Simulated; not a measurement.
# KNO2, PBE: a self-consistent calculation at fixed positions

Program: an electronic-structure code (development build), plane waves with its own PAW datasets. The cell is a known structure type with other elements put in, then strained and with its atoms displaced. It was generated, and needn't be a real material.

## Input

Lengths are in Å, energies in eV and positions fractional. Keys for the starting density, mixing and convergence are left out.

```yaml
crystal:
  lattice:
    - [-1.843627, 3.034583, 2.897963]
    - [3.976613, 0.062396, 0.12437]
    - [1.941982, 3.001717, -2.800186]
  atoms:
    - { symbol: K, position: [0.588722, 0.00155, 0.612315] }
    - { symbol: "N", position: [0.136704, 0.029694, 0.113845] }
    - { symbol: O, position: [0.153345, 0.158844, 0.798241] }
    - { symbol: O, position: [0.744126, 0.793786, 0.195791] }
kpoints:
  mp_grid: { grid: [4, 5, 5], shift: [0.5, 0.5, 0.5] }
magnetization:
  spin_polarized: false
scf:
  occupations: { method: fermi_dirac }
  lower_state_search: "off"
hamiltonian:
  pseudopotentials: { kind: paw }
  xc: pbe
basis:
  ecutwfc: 420
```

## Result

- Free energy: -3053.4311 eV per cell, -763.3578 eV per atom (its zero depends on the PAW datasets)
- Energy extrapolated to zero smearing: -3053.4299 eV per cell
- Valence electrons: 26
- k-points at the start of the run: 50
- Spin: not polarised

Electrons near each atom are the smooth valence density's integral over a sphere (radii in Å: K 1.40, N 1.02, O 0.95). The spheres may overlap, only waves up to 11 Å⁻¹ are summed, and the values aren't ionic charges.

| Atom | Electrons |
|---|---|
| K 1 | 7.91 |
| N 2 | 4.96 |
| O 3 | 5.79 |
| O 4 | 5.45 |

Long-wave Fourier components of the smooth valence density, as the integral over the cell of the density times exp(-iG·r), in electrons:

| h k l | d, Å | Re | Im |
|---|---|---|---|
| 1 0 0 | 4.252 | -0.34 | 1.58 |
| 0 0 1 | 4.122 | 1.16 | 1.52 |
| 0 1 0 | 3.379 | 12.8 | -0.03 |
| 0 1 1 | 3.363 | 7.05 | 2.52 |
| 1 -1 0 | 3.270 | 6.97 | 2.32 |
| 1 -1 -1 | 3.185 | 10.2 | 1.33 |
| 1 0 1 | 3.016 | 9.67 | -4.99 |
| 1 0 -1 | 2.906 | 1.06 | -1.72 |
| 1 1 1 | 2.301 | 2.79 | -4.49 |
| 1 1 0 | 2.280 | -6.79 | -2.42 |
| 0 1 -1 | 2.211 | -5.71 | -1.73 |
| 1 -1 1 | 2.202 | 4.17 | -4.81 |
| 0 1 2 | 2.198 | 1.57 | -5.17 |
| 2 -1 0 | 2.182 | 2.30 | -4.72 |

This state isn't known to be the ground state.
